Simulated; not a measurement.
# SnAs, r2SCAN: a self-consistent calculation at fixed positions

Program: an electronic-structure code (development build), plane waves with its own PAW datasets. The cell is a known structure type with other elements put in, at an estimated volume. It was generated, and needn't be a real material.

## Input

Lengths are in Å, energies in eV and positions fractional. Keys for the starting density, mixing and convergence are left out.

```yaml
crystal:
  lattice:
    - [0.0, 2.905363, 2.905363]
    - [2.905363, 0.0, 2.905363]
    - [2.905363, 2.905363, 0.0]
  atoms:
    - { symbol: Sn, position: [0.5, 0.5, 0.5] }
    - { symbol: As, position: [0.0, 0.0, 0.0] }
kpoints:
  mp_grid: { grid: [5, 5, 5], shift: [0.0, 0.0, 0.0] }
magnetization:
  spin_polarized: false
scf:
  occupations: { method: fermi_dirac }
  lower_state_search: "off"
hamiltonian:
  pseudopotentials: { kind: paw }
  xc: r2scan
basis:
  ecutwfc: 500
```

## Result

- Free energy: -10903.2785 eV per cell, -5451.6393 eV per atom (its zero depends on the PAW datasets)
- Energy extrapolated to zero smearing: -10903.2651 eV per cell
- Valence electrons: 29
- k-points at the start of the run: 10
- Spin: not polarised

Electrons near each atom are the smooth valence density's integral over a sphere (radii in Å: Sn 1.40, As 1.40). The spheres may overlap, only waves up to 11 Å⁻¹ are summed, and the values aren't ionic charges.

| Atom | Electrons |
|---|---|
| Sn 1 | 12.08 |
| As 2 | 13.98 |

Long-wave Fourier components of the smooth valence density, as its integral over the cell times exp(-iG·r), in electrons:

| h k l | d, Å | Re | Im |
|---|---|---|---|
| 0 0 1 | 3.355 | 1.92 | 0.00 |
| 0 1 0 | 3.355 | 1.92 | 0.00 |
| 1 0 0 | 3.355 | 1.92 | 0.00 |
| 1 1 1 | 3.355 | 1.92 | 0.00 |
| 0 1 1 | 2.905 | 17.7 | 0.00 |
| 1 0 1 | 2.905 | 17.7 | 0.00 |
| 1 1 0 | 2.905 | 17.7 | 0.00 |
| 0 1 -1 | 2.054 | 12.7 | 0.00 |
| 1 0 -1 | 2.054 | 12.7 | 0.00 |
| 1 1 2 | 2.054 | 12.7 | 0.00 |
| 1 2 1 | 2.054 | 12.7 | 0.00 |
| 1 -1 0 | 2.054 | 12.7 | 0.00 |
| 2 1 1 | 2.054 | 12.7 | 0.00 |
| 0 1 2 | 1.752 | 1.82 | 0.00 |

This state isn't known to be the ground state.
